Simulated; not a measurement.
# C5NH5, a composed functional: a self-consistent calculation at fixed positions

Program: an electronic-structure code (development build), plane waves with its own PAW datasets. The system is an isolated atom, molecule or cluster in a periodic box.

## Input

Lengths are in Å, energies in eV and positions fractional. Keys for the starting density, mixing and convergence are left out.

```yaml
crystal:
  lattice:
    - [12.62066, 0.0, 0.0]
    - [0.0, 12.795031, 0.0]
    - [0.0, 0.0, 13.179699]
  atoms:
    - { symbol: C, position: [0.500559892, 0.562354404, 0.590717506] }
    - { symbol: C, position: [0.576587201, 0.579531808, 0.516586581] }
    - { symbol: "N", position: [0.590603684, 0.516510557, 0.43356282] }
    - { symbol: C, position: [0.517642746, 0.433843493, 0.420541325] }
    - { symbol: C, position: [0.441527685, 0.415987148, 0.491362765] }
    - { symbol: C, position: [0.424935433, 0.486243116, 0.571339533] }
    - { symbol: H, position: [0.492076454, 0.610841368, 0.649330843] }
    - { symbol: H, position: [0.63379775, 0.638788389, 0.521800481] }
    - { symbol: H, position: [0.522274951, 0.38892102, 0.350669157] }
    - { symbol: H, position: [0.383371676, 0.361211611, 0.469310153] }
    - { symbol: H, position: [0.36620225, 0.471534561, 0.618952551] }
kpoints:
  mp_grid: { grid: [1, 1, 1], shift: [0.0, 0.0, 0.0] }
magnetization:
  spin_polarized: false
scf:
  occupations: { method: cold, width: 0.1383 }
  lower_state_search: "off"
hamiltonian:
  pseudopotentials: { kind: paw }
  xc: { exchange: r2scan, correlation: pbesol }
basis:
  ecutwfc: 500
```

## Result

- Free energy: -1728.3662 eV per cell, -157.1242 eV per atom (its zero depends on the PAW datasets)
- Energy extrapolated to zero smearing: -1728.3662 eV per cell
- Valence electrons: 30
- k-points at the start of the run: 1
- Spin: not polarised

Electrons near each atom are the smooth valence density's integral over a sphere (radii in Å: C 1.06, N 1.02, H 0.66). The spheres may overlap, only waves up to 11 Å⁻¹ are summed, and the values aren't ionic charges.

| Atom | Electrons |
|---|---|
| C 1 | 4.84 |
| C 2 | 4.81 |
| N 3 | 5.32 |
| C 4 | 4.73 |
| C 5 | 4.81 |
| C 6 | 4.80 |
| H 7 | 1.01 |
| H 8 | 0.94 |
| H 9 | 0.89 |
| H 10 | 0.93 |
| H 11 | 1.02 |

Long-wave Fourier components of the smooth valence density, as its integral over the cell times exp(-iG·r), in electrons:

| h k l | d, Å | Re | Im |
|---|---|---|---|
| 0 0 1 | 13.180 | -26.2 | 0.61 |
| 0 1 0 | 12.795 | -26.4 | -0.15 |
| 1 0 0 | 12.621 | -26.3 | 1.30 |
| 0 1 1 | 9.180 | 20.6 | -0.40 |
| 0 1 -1 | 9.180 | 25.5 | 0.76 |
| 1 0 1 | 9.115 | 25.1 | -1.83 |
| 1 0 -1 | 9.115 | 20.7 | -0.71 |
| 1 1 0 | 8.985 | 20.4 | -0.92 |
| 1 -1 0 | 8.985 | 25.9 | -1.43 |
| 1 1 1 | 7.424 | -17.3 | 1.23 |
| 1 1 -1 | 7.424 | -17.7 | 0.50 |
| 1 -1 1 | 7.424 | -27.3 | 2.13 |
| 1 -1 -1 | 7.424 | -18.3 | 0.75 |
| 0 0 2 | 6.590 | 17.0 | -0.65 |

This state isn't known to be the ground state.
